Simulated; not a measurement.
# LiRu, LDA with spin-orbit coupling: a self-consistent calculation at fixed positions

Program: an electronic-structure code (development build), plane waves with its own PAW datasets. The cell is a known structure type with other elements put in, then strained and with its atoms displaced. It was generated, and needn't be a real material.

## Input

Lengths are in Å, energies in eV and positions fractional. Keys for the starting density, mixing and convergence are left out.

```yaml
crystal:
  lattice:
    - [2.869155, -0.056348, -0.018319]
    - [-0.056348, 2.840786, -0.080232]
    - [-0.018319, -0.080232, 2.892532]
  atoms:
    - { symbol: Li, position: [0.516749, 0.470734, 0.49634] }
    - { symbol: Ru, position: [0.014551, 0.043871, 0.960534] }
kpoints:
  mp_grid: { grid: [6, 6, 6], shift: [0.5, 0.0, 0.5] }
magnetization:
  noncollinear: true
  spin_orbit: true
scf:
  occupations: { method: fermi_dirac }
hamiltonian:
  pseudopotentials: { kind: paw_fr }
  xc: lda
basis:
  ecutwfc: 420
```

## Result

- Free energy: -5960.0890 eV per cell, -2980.0445 eV per atom (its zero depends on the PAW datasets)
- Energy extrapolated to zero smearing: -5960.0487 eV per cell
- Valence electrons: 19
- k-points at the start of the run: 108
- Spin: spinor wavefunctions, with every site's spin moment under 0.01 μB

Electrons near each atom are the smooth valence density's integral over a sphere (radii in Å: Li 1.40, Ru 1.40). The spheres may overlap, only waves up to 11 Å⁻¹ are summed, and the values aren't ionic charges.

| Atom | Electrons |
|---|---|
| Li 1 | 3.94 |
| Ru 2 | 15.09 |

Long-wave Fourier components of the smooth valence density, as its integral over the cell times exp(-iG·r), in electrons:

| h k l | d, Å | Re | Im |
|---|---|---|---|
| 0 0 1 | 2.889 | 7.12 | 2.24 |
| 1 0 0 | 2.867 | 7.32 | -0.65 |
| 0 1 0 | 2.836 | 6.95 | -2.84 |
| 0 1 -1 | 2.083 | 6.84 | -2.84 |
| 1 -1 0 | 2.058 | 7.40 | 0.68 |
| 1 0 -1 | 2.050 | 7.15 | -2.19 |
| 1 0 1 | 2.021 | 7.26 | 0.79 |
| 1 1 0 | 1.977 | 6.73 | -1.91 |
| 0 1 1 | 1.969 | 7.04 | 0.15 |
| 1 -1 1 | 1.701 | 2.57 | 2.12 |
| 1 1 -1 | 1.670 | 2.02 | -2.41 |
| 1 -1 -1 | 1.652 | 2.72 | 0.14 |
| 1 1 1 | 1.595 | 2.35 | -0.56 |
| 0 0 2 | 1.444 | 3.62 | 1.38 |

This state isn't known to be the ground state.
